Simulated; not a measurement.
# BeO, PBE: a self-consistent calculation at fixed positions

Program: an electronic-structure code (development build), plane waves with its own PAW datasets. The cell is a known structure type with other elements put in, then strained and with its atoms displaced. It was generated, and needn't be a real material.

## Input

Lengths are in Å, energies in eV and positions fractional. Keys for the starting density, mixing and convergence are left out.

```yaml
crystal:
  lattice:
    - [0.05363, 1.851441, 1.898584]
    - [2.073731, -0.055248, 2.007462]
    - [2.060552, 1.94714, -0.042069]
  atoms:
    - { symbol: Be, position: [0.023425, 0.040891, 0.952213] }
    - { symbol: O, position: [0.470936, 0.501049, 0.490448] }
kpoints:
  mp_grid: { grid: [8, 8, 8], shift: [0.0, 0.0, 0.0] }
magnetization:
  spin_polarized: false
scf:
  occupations: { method: fermi_dirac }
  lower_state_search: "off"
hamiltonian:
  pseudopotentials: { kind: paw }
  xc: pbe
basis:
  ecutwfc: 420
```

## Result

- Free energy: -661.7398 eV per cell, -330.8699 eV per atom (its zero depends on the PAW datasets)
- Energy extrapolated to zero smearing: -661.7398 eV per cell
- Valence electrons: 8
- k-points at the start of the run: 260
- Spin: not polarised

Electrons near each atom are the smooth valence density's integral over a sphere (radii in Å: Be 1.31, O 0.95). The spheres may overlap, only waves up to 11 Å⁻¹ are summed, and the values aren't ionic charges.

| Atom | Electrons |
|---|---|
| Be 1 | 2.29 |
| O 2 | 5.72 |

Long-wave Fourier components of the smooth valence density, as the integral over the cell of the density times exp(-iG·r), in electrons:

| h k l | d, Å | Re | Im |
|---|---|---|---|
| 0 1 0 | 2.353 | -3.56 | -0.05 |
| 0 0 1 | 2.335 | -3.53 | -0.15 |
| 1 1 1 | 2.262 | -3.32 | -0.87 |
| 1 0 0 | 2.184 | -3.23 | -0.66 |
| 0 1 1 | 2.039 | 3.15 | 0.17 |
| 1 1 0 | 1.969 | 2.90 | 0.48 |
| 1 0 1 | 1.922 | 2.76 | 0.68 |
| 1 2 1 | 1.441 | 1.52 | 0.37 |
| 0 1 -1 | 1.432 | 1.51 | -0.08 |
| 1 1 2 | 1.415 | 1.42 | 0.44 |
| 1 0 -1 | 1.393 | 1.41 | 0.19 |
| 1 -1 0 | 1.383 | 1.38 | 0.27 |
| 2 1 1 | 1.325 | 1.11 | 0.52 |
| 0 2 1 | 1.232 | -1.07 | -0.06 |

This state isn't known to be the ground state.
